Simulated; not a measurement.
# Zr3Rh, PBE: a self-consistent calculation at fixed positions

Program: an electronic-structure code (development build), plane waves with its own PAW datasets. The cell is a known structure type with other elements put in, then strained and with its atoms displaced. It was generated, and needn't be a real material.

## Input

Lengths are in Å, energies in eV and positions fractional. Keys for the starting density, mixing and convergence are left out.

```yaml
crystal:
  lattice:
    - [4.181507, 0.015908, 0.002321]
    - [0.015908, 4.107955, 0.02291]
    - [0.002321, 0.02291, 4.090091]
  atoms:
    - { symbol: Zr, position: [0.01108, 0.489495, 0.510284] }
    - { symbol: Zr, position: [0.504148, 0.999814, 0.506651] }
    - { symbol: Zr, position: [0.513181, 0.526217, 0.987154] }
    - { symbol: Rh, position: [0.035519, 0.974102, 0.994286] }
kpoints:
  mp_grid: { grid: [4, 5, 5], shift: [0.5, 0.0, 0.0] }
magnetization:
  spin_polarized: false
scf:
  occupations: { method: fermi_dirac }
  lower_state_search: "off"
hamiltonian:
  pseudopotentials: { kind: paw }
  xc: pbe
basis:
  ecutwfc: 420
```

## Result

- Free energy: -18954.4376 eV per cell, -4738.6094 eV per atom (its zero depends on the PAW datasets)
- Energy extrapolated to zero smearing: -18954.3557 eV per cell
- Valence electrons: 53
- k-points at the start of the run: 50
- Spin: not polarised

Electrons near each atom are the smooth valence density's integral over a sphere (radii in Å: Zr 1.40, Rh 1.40). The spheres may overlap, only waves up to 11 Å⁻¹ are summed, and the values aren't ionic charges.

| Atom | Electrons |
|---|---|
| Zr 1 | 10.41 |
| Zr 2 | 10.44 |
| Zr 3 | 10.46 |
| Rh 4 | 16.48 |

Long-wave Fourier components of the smooth valence density, as its integral over the cell times exp(-iG·r), in electrons:

| h k l | d, Å | Re | Im |
|---|---|---|---|
| 1 0 0 | 4.181 | 4.79 | -2.63 |
| 0 1 0 | 4.108 | 5.07 | 2.95 |
| 0 0 1 | 4.090 | 5.11 | 1.99 |
| 1 1 0 | 2.942 | 4.58 | -1.90 |
| 1 0 1 | 2.925 | 4.62 | -1.57 |
| 1 0 -1 | 2.922 | 4.48 | -1.64 |
| 1 -1 0 | 2.919 | 4.02 | -2.56 |
| 0 1 1 | 2.915 | 4.56 | 2.81 |
| 0 1 -1 | 2.882 | 4.78 | 3.19 |
| 1 1 1 | 2.398 | 21.6 | -1.52 |
| 1 -1 -1 | 2.384 | 20.7 | -3.71 |
| 1 1 -1 | 2.378 | 21.1 | -1.87 |
| 1 -1 1 | 2.368 | 20.5 | -3.32 |
| 2 0 0 | 2.091 | 16.6 | -4.28 |

This state isn't known to be the ground state.
